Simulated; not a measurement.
# Se2AgMo, a composed functional: a self-consistent calculation at fixed positions

Program: an electronic-structure code (development build), plane waves with its own PAW datasets. The cell is a known structure type with other elements put in, at an estimated volume. It was generated, and needn't be a real material.

## Input

Lengths are in Å, energies in eV and positions fractional. Keys for the starting density, mixing and convergence are left out.

```yaml
crystal:
  lattice:
    - [1.92207948, 3.32913788, 0.0]
    - [-1.92207948, 3.32913788, 0.0]
    - [0.0, -2.21942559, 7.0798227]
  atoms:
    - { symbol: Se, position: [0.2337, 0.2337, 0.7011] }
    - { symbol: Se, position: [0.7663, 0.7663, 0.2989] }
    - { symbol: Ag, position: [0.5, 0.5, 0.5] }
    - { symbol: Mo, position: [0.0, 0.0, 0.0] }
kpoints:
  mp_grid: { grid: [6, 6, 3], shift: [0.5, 0.5, 0.5] }
magnetization:
  spin_polarized: false
scf:
  occupations: { method: methfessel_paxton, width: 0.0626 }
  lower_state_search: "off"
hamiltonian:
  pseudopotentials: { kind: paw }
  xc: { exchange: { pbe: 0.25, slater: 0.75 }, correlation: pbe }
basis:
  ecutwfc: 420
```

## Result

- Free energy: -23036.5356 eV per cell, -5759.1339 eV per atom (its zero depends on the PAW datasets)
- Energy extrapolated to zero smearing: -23036.5357 eV per cell
- Valence electrons: 65
- k-points at the start of the run: 33
- Spin: not polarised

Electrons near each atom are the smooth valence density's integral over a sphere (radii in Å: Se 1.40, Ag 1.40, Mo 1.40). The spheres may overlap, only waves up to 11 Å⁻¹ are summed, and the values aren't ionic charges.

| Atom | Electrons |
|---|---|
| Se 1 | 14.88 |
| Se 2 | 14.88 |
| Ag 3 | 18.19 |
| Mo 4 | 11.95 |

Long-wave Fourier components of the smooth valence density, as its integral over the cell times exp(-iG·r), in electrons:

| h k l | d, Å | Re | Im |
|---|---|---|---|
| 0 0 1 | 7.080 | -14.1 | 0.00 |
| 0 0 2 | 3.540 | 3.27 | 0.00 |
| 0 1 0 | 3.289 | -2.80 | 0.00 |
| 1 0 0 | 3.289 | -2.80 | 0.00 |
| 1 1 -1 | 3.289 | -2.82 | 0.00 |
| 0 1 -1 | 3.177 | -0.82 | 0.00 |
| 1 0 -1 | 3.177 | -0.82 | 0.00 |
| 1 1 0 | 3.177 | -0.85 | 0.00 |
| 0 1 1 | 2.821 | 38.0 | 0.00 |
| 1 0 1 | 2.821 | 38.0 | 0.00 |
| 1 1 -2 | 2.821 | 38.0 | 0.00 |
| 0 1 -2 | 2.620 | 4.87 | 0.00 |
| 1 0 -2 | 2.620 | 4.87 | 0.00 |
| 1 1 1 | 2.620 | 4.85 | 0.00 |

This state isn't known to be the ground state.
